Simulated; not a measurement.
# Re4O5FK, r2SCAN with spin-orbit coupling: a self-consistent calculation at fixed positions

Program: an electronic-structure code (development build), plane waves with its own PAW datasets. The cell is a known structure type with other elements put in, then strained and with its atoms displaced. It was generated, and needn't be a real material.

## Input

Lengths are in Å, energies in eV and positions fractional. Keys for the starting density, mixing and convergence are left out.

```yaml
crystal:
  lattice:
    - [4.052247, 0.017603, 0.039966]
    - [0.017603, 4.061059, 0.019564]
    - [0.080576, 0.039443, 8.074919]
  atoms:
    - { symbol: Re, position: [0.484571, 0.984149, 0.985603] }
    - { symbol: Re, position: [0.968048, 0.50269, 0.024766] }
    - { symbol: O, position: [0.02746, 0.975313, 0.986813] }
    - { symbol: Re, position: [0.531027, 0.49604, 0.220295] }
    - { symbol: Re, position: [0.457528, 0.444365, 0.799143] }
    - { symbol: F, position: [0.466108, 0.553121, 0.513288] }
    - { symbol: O, position: [0.944373, 0.456272, 0.233096] }
    - { symbol: O, position: [0.458735, 0.975265, 0.253627] }
    - { symbol: O, position: [0.986662, 0.523149, 0.770914] }
    - { symbol: O, position: [0.532696, 0.978061, 0.735871] }
    - { symbol: K, position: [0.968166, 0.966591, 0.48878] }
kpoints:
  mp_grid: { grid: [5, 5, 3], shift: [0.5, 0.5, 0.5] }
magnetization:
  noncollinear: true
  spin_orbit: true
scf:
  occupations: { method: gaussian, width: 0.1047 }
hamiltonian:
  pseudopotentials: { kind: paw_fr }
  xc: r2scan
basis:
  ecutwfc: 500
```

## Result

- Free energy: -48612.8517 eV per cell, -4419.3502 eV per atom (its zero depends on the PAW datasets)
- Energy extrapolated to zero smearing: -48612.8322 eV per cell
- Valence electrons: 106
- k-points at the start of the run: 38
- Spin: spinor wavefunctions, with every site's spin moment under 0.01 μB

Electrons near each atom are the smooth valence density's integral over a sphere (radii in Å: Re 1.40, O 0.95, F 0.96, K 1.40). The spheres may overlap, only waves up to 11 Å⁻¹ are summed, and the values aren't ionic charges.

| Atom | Electrons |
|---|---|
| Re 1 | 14.49 |
| Re 2 | 15.11 |
| O 3 | 5.95 |
| Re 4 | 14.74 |
| Re 5 | 14.10 |
| F 6 | 6.71 |
| O 7 | 6.26 |
| O 8 | 5.76 |
| O 9 | 5.79 |
| O 10 | 5.76 |
| K 11 | 7.87 |

Long-wave Fourier components of the smooth valence density, as its integral over the cell times exp(-iG·r), in electrons:

| h k l | d, Å | Re | Im |
|---|---|---|---|
| 0 0 1 | 8.073 | 25.3 | -0.78 |
| 0 1 0 | 4.061 | -14.9 | 2.38 |
| 1 0 0 | 4.051 | -15.7 | 1.35 |
| 0 0 2 | 4.037 | -0.40 | 1.16 |
| 1 0 1 | 3.650 | 5.28 | -2.09 |
| 0 1 1 | 3.642 | -1.10 | 0.11 |
| 0 1 -1 | 3.614 | -2.68 | -5.19 |
| 1 0 -1 | 3.593 | -2.54 | 1.99 |
| 1 0 2 | 2.888 | 19.2 | -3.81 |
| 1 1 0 | 2.881 | -3.25 | -2.29 |
| 0 1 2 | 2.877 | 17.8 | 9.86 |
| 1 -1 0 | 2.856 | -3.24 | -3.09 |
| 0 1 -2 | 2.849 | 15.2 | 1.94 |
| 1 0 -2 | 2.832 | 13.5 | 0.71 |

A later search on this cell and these settings reached a lower state, so the state above isn't the ground state.
